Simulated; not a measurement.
# Zn2Cl4NaHF2, LDA: a self-consistent calculation at fixed positions

Program: an electronic-structure code (development build), plane waves with its own PAW datasets. The cell is a stack of two films. It was generated, and needn't be a real material.

## Input

Lengths are in Å, energies in eV and positions fractional. Keys for the starting density, mixing and convergence are left out.

```yaml
crystal:
  lattice:
    - [4.360902, 0.062543, 0.045699]
    - [-1.46539, 3.271328, 0.006928]
    - [0.151583, 0.102415, 14.708412]
  atoms:
    - { symbol: Zn, position: [0.81881, 0.380355, 0.048598] }
    - { symbol: Zn, position: [0.496822, 0.721047, 0.407168] }
    - { symbol: Cl, position: [0.815337, 0.383881, 0.318764] }
    - { symbol: Cl, position: [0.494154, 0.736588, 0.678501] }
    - { symbol: Cl, position: [0.468834, 0.724467, 0.135591] }
    - { symbol: Cl, position: [0.172556, 0.066267, 0.499597] }
    - { symbol: Na, position: [0.53501, 0.298805, 0.9381] }
    - { symbol: H, position: [0.968046, 0.013711, 0.815566] }
    - { symbol: F, position: [0.709534, 0.892956, 0.846139] }
    - { symbol: F, position: [0.220245, 0.152775, 0.797876] }
kpoints:
  mp_grid: { grid: [5, 6, 2], shift: [0.0, 0.0, 0.0] }
magnetization:
  spin_polarized: false
scf:
  occupations: { method: fermi_dirac }
  lower_state_search: "off"
hamiltonian:
  pseudopotentials: { kind: paw }
  xc: lda
basis:
  ecutwfc: 420
```

## Result

- Free energy: -13738.8254 eV per cell, -1373.8825 eV per atom (its zero depends on the PAW datasets)
- Energy extrapolated to zero smearing: -13738.6832 eV per cell
- Valence electrons: 76
- k-points at the start of the run: 32
- Spin: not polarised

Electrons near each atom are the smooth valence density's integral over a sphere (radii in Å: Zn 1.40, Cl 1.28, Na 1.40, H 0.66, F 0.96). The spheres may overlap, only waves up to 11 Å⁻¹ are summed, and the values aren't ionic charges.

| Atom | Electrons |
|---|---|
| Zn 1 | 11.03 |
| Zn 2 | 10.80 |
| Cl 3 | 6.11 |
| Cl 4 | 5.79 |
| Cl 5 | 6.09 |
| Cl 6 | 6.06 |
| Na 7 | 8.62 |
| H 8 | 1.12 |
| F 9 | 6.73 |
| F 10 | 6.75 |

Long-wave Fourier components of the smooth valence density, as its integral over the cell times exp(-iG·r), in electrons:

| h k l | d, Å | Re | Im |
|---|---|---|---|
| 0 0 1 | 14.705 | 7.77 | 1.47 |
| 0 0 2 | 7.353 | 8.09 | 14.1 |
| 0 0 3 | 4.902 | -0.45 | -16.4 |
| 1 0 0 | 4.005 | -17.6 | 9.25 |
| 1 0 1 | 3.888 | 6.68 | 12.6 |
| 1 0 -1 | 3.840 | -5.17 | 13.9 |
| 0 0 4 | 3.676 | -7.03 | -4.00 |
| 1 0 2 | 3.554 | -4.32 | -2.52 |
| 1 0 -2 | 3.481 | 0.07 | 11.5 |
| 0 1 0 | 3.292 | -2.09 | -1.71 |
| 1 -1 0 | 3.251 | 1.42 | 5.00 |
| 0 1 1 | 3.221 | -1.42 | -2.71 |
| 0 1 -1 | 3.203 | -9.58 | -26.5 |
| 1 -1 1 | 3.179 | -4.71 | 2.17 |

This state isn't known to be the ground state.
